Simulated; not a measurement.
# NdAs, PBE: a self-consistent calculation at fixed positions

Program: an electronic-structure code (development build), plane waves with its own PAW datasets. The cell is a known structure type with other elements put in, at an estimated volume. It was generated, and needn't be a real material.

## Input

Lengths are in Å, energies in eV and positions fractional. Keys for the starting density, mixing and convergence are left out.

```yaml
crystal:
  lattice:
    - [0.0, 2.994364, 2.994364]
    - [2.994364, 0.0, 2.994364]
    - [2.994364, 2.994364, 0.0]
  atoms:
    - { symbol: Nd, position: [0.0, 0.0, 0.0] }
    - { symbol: As, position: [0.5, 0.5, 0.5] }
kpoints:
  mp_grid: { grid: [5, 5, 5], shift: [0.0, 0.0, 0.0] }
magnetization:
  spin_polarized: false
scf:
  occupations: { method: fermi_dirac }
  lower_state_search: "off"
hamiltonian:
  pseudopotentials: { kind: paw }
  xc: pbe
basis:
  ecutwfc: 420
```

## Result

- Free energy: -12188.4475 eV per cell, -6094.2238 eV per atom (its zero depends on the PAW datasets)
- Energy extrapolated to zero smearing: -12188.1349 eV per cell
- Valence electrons: 29
- k-points at the start of the run: 10
- Spin: not polarised

Electrons near each atom are the smooth valence density's integral over a sphere (radii in Å: Nd 1.40, As 1.40). The spheres may overlap, only waves up to 11 Å⁻¹ are summed, and the values aren't ionic charges.

| Atom | Electrons |
|---|---|
| Nd 1 | 11.49 |
| As 2 | 14.18 |

Long-wave Fourier components of the smooth valence density, as its integral over the cell times exp(-iG·r), in electrons:

| h k l | d, Å | Re | Im |
|---|---|---|---|
| 0 1 0 | 3.458 | -3.38 | 0.00 |
| 1 0 0 | 3.458 | -3.38 | 0.00 |
| 0 0 1 | 3.458 | -3.38 | 0.00 |
| 1 1 1 | 3.458 | -3.38 | 0.00 |
| 0 1 1 | 2.994 | 16.6 | 0.00 |
| 1 0 1 | 2.994 | 16.6 | 0.00 |
| 1 1 0 | 2.994 | 16.6 | 0.00 |
| 1 -1 0 | 2.117 | 11.2 | 0.00 |
| 0 1 -1 | 2.117 | 11.2 | 0.00 |
| 1 0 -1 | 2.117 | 11.2 | 0.00 |
| 1 2 1 | 2.117 | 11.2 | 0.00 |
| 2 1 1 | 2.117 | 11.2 | 0.00 |
| 1 1 2 | 2.117 | 11.2 | 0.00 |
| 1 -1 1 | 1.806 | -3.97 | 0.00 |

This state isn't known to be the ground state.
